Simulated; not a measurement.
# Rh3O2, LDA: a self-consistent calculation at fixed positions

Program: an electronic-structure code (development build), plane waves with its own PAW datasets. The cell is a crystal's, with a point defect. It was generated, and needn't be a real material.

## Input

Lengths are in Å, energies in eV and positions fractional. Keys for the starting density, mixing and convergence are left out.

```yaml
crystal:
  lattice:
    - [-5.081664, 2.532093, 2.544271]
    - [2.538383, 0.000331, 2.539043]
    - [2.542987, 2.540676, -0.004272]
  atoms:
    - { symbol: Rh, position: [0.126384, 0.391486, 0.37299], spin: 1, spin_axis: [0.13952, -0.76799, -0.62508] }
    - { symbol: Rh, position: [0.615413, 0.862954, 0.878864], spin: 1, spin_axis: [-0.32334, -0.94484, -0.05221] }
    - { symbol: Rh, position: [0.37576, 0.137765, 0.135042], spin: 1, spin_axis: [0.65401, 0.75055, -0.09459] }
    - { symbol: O, position: [0.993527, 0.002495, 0.995976] }
    - { symbol: O, position: [0.499846, 0.506042, 0.509457] }
kpoints:
  mp_grid: { grid: [3, 6, 6], shift: [0.0, 0.0, 0.0] }
magnetization:
  noncollinear: true
  spin_orbit: false
scf:
  occupations: { method: gaussian, width: 0.039 }
hamiltonian:
  pseudopotentials: { kind: paw }
  xc: lda
basis:
  ecutwfc: 420
```

## Result

- Free energy: -19938.2523 eV per cell, -3987.6505 eV per atom (its zero depends on the PAW datasets)
- Energy extrapolated to zero smearing: -19938.2497 eV per cell
- Valence electrons: 63
- k-points at the start of the run: 108
- Spin: spinor wavefunctions, with every site's spin moment under 0.01 μB

Electrons near each atom are the smooth valence density's integral over a sphere (radii in Å: Rh 1.40, O 0.95). The spheres may overlap, only waves up to 11 Å⁻¹ are summed, and the values aren't ionic charges.

| Atom | Electrons |
|---|---|
| Rh 1 | 16.24 |
| Rh 2 | 16.33 |
| Rh 3 | 16.66 |
| O 4 | 5.49 |
| O 5 | 5.60 |

Long-wave Fourier components of the smooth valence density, as its integral over the cell times exp(-iG·r), in electrons:

| h k l | d, Å | Re | Im |
|---|---|---|---|
| 1 0 0 | 5.864 | -11.2 | -11.0 |
| 0 0 1 | 3.065 | 7.50 | -8.01 |
| 0 1 0 | 3.064 | 5.71 | -6.73 |
| 1 -1 -1 | 3.064 | 9.31 | -7.31 |
| 1 0 -1 | 2.938 | 8.42 | 10.8 |
| 2 0 0 | 2.932 | 9.65 | -10.0 |
| 0 1 1 | 2.932 | 7.34 | 10.1 |
| 1 -1 0 | 2.931 | 8.41 | 10.8 |
| 1 1 0 | 2.541 | -19.5 | 0.52 |
| 2 -1 -1 | 2.541 | -19.6 | -1.85 |
| 1 0 1 | 2.538 | -19.7 | 0.29 |
| 2 0 -1 | 2.335 | -4.96 | 4.52 |
| 1 1 1 | 2.329 | -3.55 | 5.86 |
| 2 -1 0 | 2.329 | -6.38 | 5.83 |

This state isn't known to be the ground state.
